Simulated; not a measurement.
# Ru4Th2, PBE: a self-consistent calculation at fixed positions

Program: an electronic-structure code (development build), plane waves with its own PAW datasets. The cell is strained, with displaced atoms. It was generated, and needn't be a real material.

## Input

Lengths are in Å, energies in eV and positions fractional. Keys for the starting density, mixing and convergence are left out.

```yaml
crystal:
  lattice:
    - [0.095632, 3.817951, 3.866273]
    - [3.827473, 0.080864, 3.881042]
    - [3.818729, 3.823975, 0.089608]
  atoms:
    - { symbol: Ru, position: [0.610725, 0.625504, 0.630419] }
    - { symbol: Ru, position: [0.130725, 0.615017, 0.629361] }
    - { symbol: Ru, position: [0.639937, 0.609449, 0.131932] }
    - { symbol: Ru, position: [0.625027, 0.136702, 0.619553] }
    - { symbol: Th, position: [0.027601, 0.009487, 0.975725] }
    - { symbol: Th, position: [0.242893, 0.280774, 0.205659] }
kpoints:
  mp_grid: { grid: [4, 4, 4], shift: [0.0, 0.5, 0.0] }
magnetization:
  spin_polarized: false
scf:
  occupations: { method: fermi_dirac }
  lower_state_search: "off"
hamiltonian:
  pseudopotentials: { kind: paw }
  xc: pbe
basis:
  ecutwfc: 420
```

## Result

- Free energy: -49983.5190 eV per cell, -8330.5865 eV per atom (its zero depends on the PAW datasets)
- Energy extrapolated to zero smearing: -49983.4083 eV per cell
- Valence electrons: 88
- k-points at the start of the run: 32
- Spin: not polarised

Electrons near each atom are the smooth valence density's integral over a sphere (radii in Å: Ru 1.40, Th 1.40). The spheres may overlap, only waves up to 11 Å⁻¹ are summed, and the values aren't ionic charges.

| Atom | Electrons |
|---|---|
| Ru 1 | 15.35 |
| Ru 2 | 15.39 |
| Ru 3 | 15.37 |
| Ru 4 | 15.37 |
| Th 5 | 8.77 |
| Th 6 | 8.81 |

Long-wave Fourier components of the smooth valence density, as its integral over the cell times exp(-iG·r), in electrons:

| h k l | d, Å | Re | Im |
|---|---|---|---|
| 1 1 1 | 4.484 | -13.0 | -10.3 |
| 0 1 0 | 4.358 | -14.2 | 8.46 |
| 0 0 1 | 4.346 | -9.13 | 12.0 |
| 1 0 0 | 4.336 | -10.8 | 9.29 |
| 1 1 0 | 3.827 | 1.49 | -0.49 |
| 1 0 1 | 3.779 | 3.66 | -2.10 |
| 0 1 1 | 3.773 | -0.21 | 0.02 |
| 1 2 1 | 2.724 | 6.03 | 0.99 |
| 2 1 1 | 2.715 | 5.83 | -2.69 |
| 1 1 2 | 2.701 | 5.65 | 1.71 |
| 0 1 -1 | 2.664 | 5.37 | -1.19 |
| 1 0 -1 | 2.651 | 5.30 | -0.32 |
| 1 -1 0 | 2.641 | 5.30 | -0.26 |
| 2 2 1 | 2.337 | 12.6 | -12.4 |

This state isn't known to be the ground state.
